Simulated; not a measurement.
# Tm4Hg4, PBE: a self-consistent calculation at fixed positions

Program: an electronic-structure code (development build), plane waves with its own PAW datasets. The cell is strained, with displaced atoms. It was generated, and needn't be a real material.

## Input

Lengths are in Å, energies in eV and positions fractional. Keys for the starting density, mixing and convergence are left out.

```yaml
crystal:
  lattice:
    - [7.191347, 3.437661, 0.161579]
    - [-0.130464, 7.13625, 0.185103]
    - [0.034514, 0.092551, 3.456263]
  atoms:
    - { symbol: Tm, position: [0.259042, 0.151177, 0.508049], spin: 2.0 }
    - { symbol: Tm, position: [0.23452, 0.65713, 0.540551], spin: -2.0 }
    - { symbol: Tm, position: [0.775805, 0.375669, 0.429376], spin: 2.0 }
    - { symbol: Tm, position: [0.764715, 0.856534, 0.475589], spin: -2.0 }
    - { symbol: Hg, position: [0.028782, 0.937445, 0.081004] }
    - { symbol: Hg, position: [0.988634, 0.540774, 0.030676] }
    - { symbol: Hg, position: [0.50039, 0.214453, 0.936632] }
    - { symbol: Hg, position: [0.504827, 0.732681, 0.912901] }
kpoints:
  mp_grid: { grid: [3, 3, 5], shift: [0.0, 0.5, 0.0] }
magnetization:
  spin_polarized: true
scf:
  occupations: { method: gaussian, width: 0.2354 }
hamiltonian:
  pseudopotentials: { kind: paw }
  xc: pbe
basis:
  ecutwfc: 420
```

## Result

- Free energy: -106901.3312 eV per cell, -13362.6664 eV per atom (its zero depends on the PAW datasets)
- Energy extrapolated to zero smearing: -106900.9474 eV per cell
- Valence electrons: 172
- k-points at the start of the run: 23
- Spin: collinear
- Total spin moment of the cell: about -0.1 μB

Electrons near each atom are the smooth valence density's integral over a sphere (radii in Å: Tm 1.40, Hg 1.40). The spheres may overlap, only waves up to 11 Å⁻¹ are summed, and the values aren't ionic charges. The spin moments are the program's own, from other spheres that don't overlap.

| Atom | Electrons | Spin moment, μB |
|---|---|---|
| Tm 1 | 20.95 | 1.30 |
| Tm 2 | 21.14 | -1.31 |
| Tm 3 | 20.89 | 1.29 |
| Tm 4 | 21.06 | -1.31 |
| Hg 5 | 18.93 | 0.00 |
| Hg 6 | 18.92 | 0.00 |
| Hg 7 | 18.80 | 0.00 |
| Hg 8 | 18.79 | 0.00 |

Long-wave Fourier components of the smooth valence density, as the integral over the cell of the density times exp(-iG·r), in electrons:

| h k l | d, Å | Re | Im |
|---|---|---|---|
| 1 0 0 | 7.252 | 5.88 | -1.63 |
| 0 1 0 | 6.491 | 0.03 | 13.9 |
| 1 1 0 | 6.303 | -6.98 | 6.06 |
| 1 -1 0 | 4.071 | -4.32 | -16.7 |
| 2 1 0 | 3.933 | 9.11 | 1.51 |
| 2 0 0 | 3.626 | -11.6 | 3.40 |
| 1 2 0 | 3.563 | -15.1 | 23.1 |
| 0 0 1 | 3.452 | -15.0 | -1.56 |
| 0 2 0 | 3.245 | -19.4 | -3.99 |
| 2 2 0 | 3.152 | 5.16 | -7.93 |
| 1 0 1 | 3.143 | 9.36 | -21.0 |
| 1 1 1 | 3.102 | -1.09 | 0.88 |
| 0 1 1 | 3.099 | -5.16 | 3.21 |
| 1 0 -1 | 3.092 | -16.5 | 21.9 |

This state isn't known to be the ground state. An open f shell has many self-consistent states, and a run often ends in a higher one.
